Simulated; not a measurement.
# La3Mg3Ag3, a composed functional: a self-consistent calculation at fixed positions

Program: an electronic-structure code (development build), plane waves with its own PAW datasets. The cell is a known structure type with other elements put in, at an estimated volume. It was generated, and needn't be a real material.

## Input

Lengths are in Å, energies in eV and positions fractional. Keys for the starting density, mixing and convergence are left out.

```yaml
crystal:
  lattice:
    - [7.858662, 0.0, 0.0]
    - [-3.929331, 6.805801, 0.0]
    - [0.0, 0.0, 4.288018]
  atoms:
    - { symbol: La, position: [0.58449, 0.0, 0.0] }
    - { symbol: La, position: [0.41551, 0.41551, 0.0] }
    - { symbol: La, position: [0.0, 0.58449, 0.0] }
    - { symbol: Mg, position: [0.239, 0.0, 0.5] }
    - { symbol: Mg, position: [0.761, 0.761, 0.5] }
    - { symbol: Mg, position: [0.0, 0.239, 0.5] }
    - { symbol: Ag, position: [0.3333, 0.6667, 0.5] }
    - { symbol: Ag, position: [0.6667, 0.3333, 0.5] }
    - { symbol: Ag, position: [0.0, 0.0, 0.0] }
kpoints:
  mp_grid: { grid: [2, 2, 3], shift: [0, 0, 0] }
magnetization:
  spin_polarized: false
scf:
  occupations: { method: fermi_dirac, width: 0.0347 }
hamiltonian:
  pseudopotentials: { kind: paw }
  xc:
    exchange: pbe
    correlation: pbe
    exx: { coeff: 0.462, omega: 0.32 }
basis:
  ecutwfc: 420
```

## Result

The hybrid ran on the mesh above. Its free energy and density were then corrected to a 3×3×4 mesh, by adding the change that a PBE run showed between the two meshes.

- Free energy: -47340.1049 eV per cell, -5260.0117 eV per atom (its zero depends on the PAW datasets)
- Valence electrons: 120
- k-points at the start of the run: 6
- Spin: not polarised

Electrons near each atom are the smooth valence density's integral over a sphere (radii in Å: La 1.40, Mg 1.40, Ag 1.40). The spheres may overlap, only waves up to 11 Å⁻¹ are summed, and the values aren't ionic charges.

| Atom | Electrons |
|---|---|
| La 1 | 8.11 |
| La 2 | 8.11 |
| La 3 | 8.11 |
| Mg 4 | 8.95 |
| Mg 5 | 8.95 |
| Mg 6 | 8.95 |
| Ag 7 | 18.21 |
| Ag 8 | 18.21 |
| Ag 9 | 18.20 |

Long-wave Fourier components of the smooth valence density, as its integral over the cell times exp(-iG·r), in electrons:

| h k l | d, Å | Re | Im |
|---|---|---|---|
| 0 1 0 | 6.806 | 4.12 | 0.00 |
| 1 0 0 | 6.806 | 4.12 | 0.00 |
| 1 -1 0 | 6.806 | 4.10 | 0.00 |
| 0 0 1 | 4.288 | -21.1 | 0.00 |
| 1 1 0 | 3.929 | 30.7 | -3.97 |
| 2 -1 0 | 3.929 | 30.7 | 3.97 |
| 1 -2 0 | 3.929 | 30.7 | -3.97 |
| 0 1 1 | 3.628 | 16.1 | 0.00 |
| 0 1 -1 | 3.628 | 16.1 | 0.00 |
| 1 0 1 | 3.628 | 16.1 | 0.00 |
| 1 0 -1 | 3.628 | 16.1 | 0.00 |
| 1 -1 1 | 3.628 | 16.1 | 0.00 |
| 1 -1 -1 | 3.628 | 16.1 | 0.00 |
| 0 2 0 | 3.403 | 2.02 | 0.00 |

This state isn't known to be the ground state.
